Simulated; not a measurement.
# KZn4As3Bi2PrBrO4, r2SCAN: a self-consistent calculation at fixed positions

Program: an electronic-structure code (development build), plane waves with its own PAW datasets. The cell is a stack of two films. It was generated, and needn't be a real material.

## Input

Lengths are in Å, energies in eV and positions fractional. Keys for the starting density, mixing and convergence are left out.

```yaml
crystal:
  lattice:
    - [4.054614, 0.041901, -0.033094]
    - [0.102188, 9.94021, 0.057339]
    - [-0.068541, 0.048694, 8.501327]
  atoms:
    - { symbol: K, position: [0.116611, 0.16374, 0.401183] }
    - { symbol: Zn, position: [0.63001, 0.813914, 0.400467] }
    - { symbol: Zn, position: [0.126052, 0.819525, 0.132359] }
    - { symbol: Zn, position: [0.618864, 0.503932, 0.39687] }
    - { symbol: Zn, position: [0.117533, 0.506632, 0.132129] }
    - { symbol: As, position: [0.619342, 0.956007, 0.132209] }
    - { symbol: As, position: [0.634362, 0.376642, 0.131988] }
    - { symbol: As, position: [0.127706, 0.662323, 0.396478] }
    - { symbol: Bi, position: [0.096562, 0.324654, 0.649503] }
    - { symbol: Bi, position: [0.08695, 0.881577, 0.657448] }
    - { symbol: Pr, position: [0.597157, 0.601141, 0.874609] }
    - { symbol: Br, position: [0.594131, 0.105166, 0.871776] }
    - { symbol: O, position: [0.589295, 0.440344, 0.651731] }
    - { symbol: O, position: [0.093586, 0.443122, 0.874645] }
    - { symbol: O, position: [0.573534, 0.764559, 0.655632] }
    - { symbol: O, position: [0.083416, 0.761798, 0.863689] }
kpoints:
  mp_grid: { grid: [5, 2, 2], shift: [0.0, 0.5, 0.5] }
magnetization:
  spin_polarized: false
scf:
  occupations: { method: fermi_dirac }
  lower_state_search: standard
hamiltonian:
  pseudopotentials: { kind: paw }
  xc: r2scan
total_charge: -1
basis:
  ecutwfc: 500
```

## Result

- Free energy: -66268.2579 eV per cell, -4141.7661 eV per atom (its zero depends on the PAW datasets)
- Energy extrapolated to zero smearing: -66268.0486 eV per cell
- Valence electrons: 177
- k-points at the start of the run: 10
- Spin: not polarised

Electrons near each atom are the smooth valence density's integral over a sphere (radii in Å: K 1.40, Zn 1.40, As 1.40, Bi 1.40, Pr 1.40, Br 1.40, O 0.95). The spheres may overlap, only waves up to 11 Å⁻¹ are summed, and the values aren't ionic charges.

| Atom | Electrons |
|---|---|
| K 1 | 7.92 |
| Zn 2 | 11.32 |
| Zn 3 | 11.26 |
| Zn 4 | 11.21 |
| Zn 5 | 11.42 |
| As 6 | 14.08 |
| As 7 | 14.13 |
| As 8 | 14.24 |
| Bi 9 | 12.77 |
| Bi 10 | 12.75 |
| Pr 11 | 10.32 |
| Br 12 | 6.07 |
| O 13 | 5.61 |
| O 14 | 5.60 |
| O 15 | 5.64 |
| O 16 | 5.65 |

Long-wave Fourier components of the smooth valence density, as its integral over the cell times exp(-iG·r), in electrons:

| h k l | d, Å | Re | Im |
|---|---|---|---|
| 0 1 0 | 9.938 | -23.8 | 28.3 |
| 0 0 1 | 8.500 | -3.27 | -11.5 |
| 0 1 1 | 6.497 | 7.55 | -3.76 |
| 0 1 -1 | 6.422 | -6.31 | -6.61 |
| 0 2 0 | 4.969 | 4.48 | 32.1 |
| 0 2 1 | 4.312 | 19.0 | -5.52 |
| 0 2 -1 | 4.268 | 20.4 | 17.3 |
| 0 0 2 | 4.250 | -5.11 | -13.4 |
| 1 0 0 | 4.054 | 3.35 | -0.07 |
| 0 1 2 | 3.924 | -16.0 | -10.0 |
| 0 1 -2 | 3.891 | 11.5 | 13.0 |
| 1 1 0 | 3.781 | 5.29 | 3.88 |
| 1 -1 0 | 3.726 | -4.61 | -2.31 |
| 1 0 -1 | 3.682 | -12.5 | -2.63 |

This state isn't known to be the ground state.
